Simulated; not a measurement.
# Na2Be2Sb2, HSE06: a self-consistent calculation at fixed positions

Program: an electronic-structure code (development build), plane waves with its own PAW datasets. The cell is a known structure type with other elements put in, then strained and with its atoms displaced. It was generated, and needn't be a real material.

## Input

Lengths are in Å, energies in eV and positions fractional. Keys for the starting density, mixing and convergence are left out.

```yaml
crystal:
  lattice:
    - [4.003667, 0.035609, -0.000168]
    - [-1.970995, 3.443244, -0.018702]
    - [-0.000393, -0.050811, 9.530372]
  atoms:
    - { symbol: Na, position: [0.003382, 0.005895, 0.001871] }
    - { symbol: Na, position: [0.004736, 0.011484, 0.501074] }
    - { symbol: Be, position: [0.323567, 0.684349, 0.746973] }
    - { symbol: Be, position: [0.652833, 0.323951, 0.247749] }
    - { symbol: Sb, position: [0.324504, 0.64859, 0.25455] }
    - { symbol: Sb, position: [0.652328, 0.334816, 0.740634] }
kpoints:
  mp_grid: { grid: [4, 4, 1], shift: [0, 0, 0] }
magnetization:
  spin_polarized: false
scf:
  occupations: { method: fermi_dirac }
hamiltonian:
  pseudopotentials: { kind: paw }
  xc: hse06
basis:
  ecutwfc: 420
```

## Result

The hybrid ran on the mesh above. Its free energy and density were then corrected to a 5×5×2 mesh, by adding the change that a PBE run showed between the two meshes.

- Free energy: -16137.6802 eV per cell, -2689.6134 eV per atom (its zero depends on the PAW datasets)
- Valence electrons: 52
- k-points at the start of the run: 10
- Spin: not polarised

Electrons near each atom are the smooth valence density's integral over a sphere (radii in Å: Na 1.40, Be 1.31, Sb 1.40). The spheres may overlap, only waves up to 11 Å⁻¹ are summed, and the values aren't ionic charges.

| Atom | Electrons |
|---|---|
| Na 1 | 8.22 |
| Na 2 | 8.25 |
| Be 3 | 2.07 |
| Be 4 | 2.07 |
| Sb 5 | 13.42 |
| Sb 6 | 13.41 |

Long-wave Fourier components of the smooth valence density, as the integral over the cell of the density times exp(-iG·r), in electrons:

| h k l | d, Å | Re | Im |
|---|---|---|---|
| 0 0 1 | 9.530 | -1.25 | -0.06 |
| 0 0 2 | 4.765 | -11.0 | -1.10 |
| 1 0 0 | 3.492 | 2.92 | -1.18 |
| 0 1 0 | 3.461 | 2.32 | -1.33 |
| 1 -1 0 | 3.439 | 4.59 | 0.15 |
| 1 0 -1 | 3.285 | 15.7 | 1.00 |
| 1 0 1 | 3.273 | -14.7 | -1.27 |
| 0 1 -1 | 3.264 | -14.2 | -0.35 |
| 0 1 1 | 3.241 | 15.1 | 1.31 |
| 1 -1 1 | 3.240 | 16.4 | 0.28 |
| 1 -1 -1 | 3.229 | -15.6 | -0.15 |
| 0 0 3 | 3.177 | 2.44 | 0.01 |
| 1 0 -2 | 2.824 | 20.9 | 0.24 |
| 0 1 -2 | 2.814 | 23.8 | -0.26 |

This state isn't known to be the ground state.
